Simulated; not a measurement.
# HgAs2O6, a composed functional: a self-consistent calculation at fixed positions

Program: an electronic-structure code (development build), plane waves with its own PAW datasets. The cell is strained, with displaced atoms. It was generated, and needn't be a real material.

## Input

Lengths are in Å, energies in eV and positions fractional. Keys for the starting density, mixing and convergence are left out.

```yaml
crystal:
  lattice:
    - [4.868439, 0.017322, 0.000382]
    - [-2.419218, 4.251316, -0.008156]
    - [0.000393, -0.009454, 4.959613]
  atoms:
    - { symbol: Hg, position: [0.002268, 0.997224, 0.995231] }
    - { symbol: As, position: [0.345853, 0.664837, 0.504626] }
    - { symbol: As, position: [0.650823, 0.321505, 0.494656] }
    - { symbol: O, position: [0.378017, 0.004769, 0.294184] }
    - { symbol: O, position: [0.004302, 0.391746, 0.294605] }
    - { symbol: O, position: [0.623952, 0.621796, 0.299898] }
    - { symbol: O, position: [0.009891, 0.631851, 0.699847] }
    - { symbol: O, position: [0.614552, 0.99838, 0.701638] }
    - { symbol: O, position: [0.375701, 0.376978, 0.70909] }
kpoints:
  mp_grid: { grid: [4, 4, 4], shift: [0.0, 0.5, 0.0] }
magnetization:
  spin_polarized: false
scf:
  occupations: { method: fermi_dirac }
  lower_state_search: "off"
hamiltonian:
  pseudopotentials: { kind: paw }
  xc: { exchange: { rpw86: 0.32, pbe: 0.68 }, correlation: pbe }
basis:
  ecutwfc: 420
```

## Result

- Free energy: -26981.3708 eV per cell, -2997.9301 eV per atom (its zero depends on the PAW datasets)
- Energy extrapolated to zero smearing: -26981.3707 eV per cell
- Valence electrons: 86
- k-points at the start of the run: 32
- Spin: not polarised

Electrons near each atom are the smooth valence density's integral over a sphere (radii in Å: Hg 1.40, As 1.40, O 0.95). The spheres may overlap, only waves up to 11 Å⁻¹ are summed, and the values aren't ionic charges.

| Atom | Electrons |
|---|---|
| Hg 1 | 18.38 |
| As 2 | 16.34 |
| As 3 | 16.22 |
| O 4 | 5.80 |
| O 5 | 5.76 |
| O 6 | 5.83 |
| O 7 | 5.75 |
| O 8 | 5.82 |
| O 9 | 5.81 |

Long-wave Fourier components of the smooth valence density, as the integral over the cell of the density times exp(-iG·r), in electrons:

| h k l | d, Å | Re | Im |
|---|---|---|---|
| 0 0 1 | 4.960 | -17.6 | 0.42 |
| 0 1 0 | 4.260 | -0.21 | 0.23 |
| 1 0 0 | 4.240 | -2.58 | -1.02 |
| 1 -1 0 | 4.214 | 0.12 | -0.67 |
| 0 1 -1 | 3.238 | 24.6 | -0.57 |
| 1 0 -1 | 3.225 | 25.0 | -0.37 |
| 0 1 1 | 3.225 | 23.3 | 1.05 |
| 1 0 1 | 3.220 | 26.9 | 0.07 |
| 1 -1 1 | 3.215 | 22.7 | -0.01 |
| 1 -1 -1 | 3.208 | 24.3 | -1.08 |
| 0 0 2 | 2.480 | 8.48 | 0.68 |
| 1 1 0 | 2.461 | 16.2 | 1.53 |
| 1 -2 0 | 2.446 | 16.8 | -1.92 |
| 2 -1 0 | 2.434 | 16.4 | -0.70 |

This state isn't known to be the ground state.
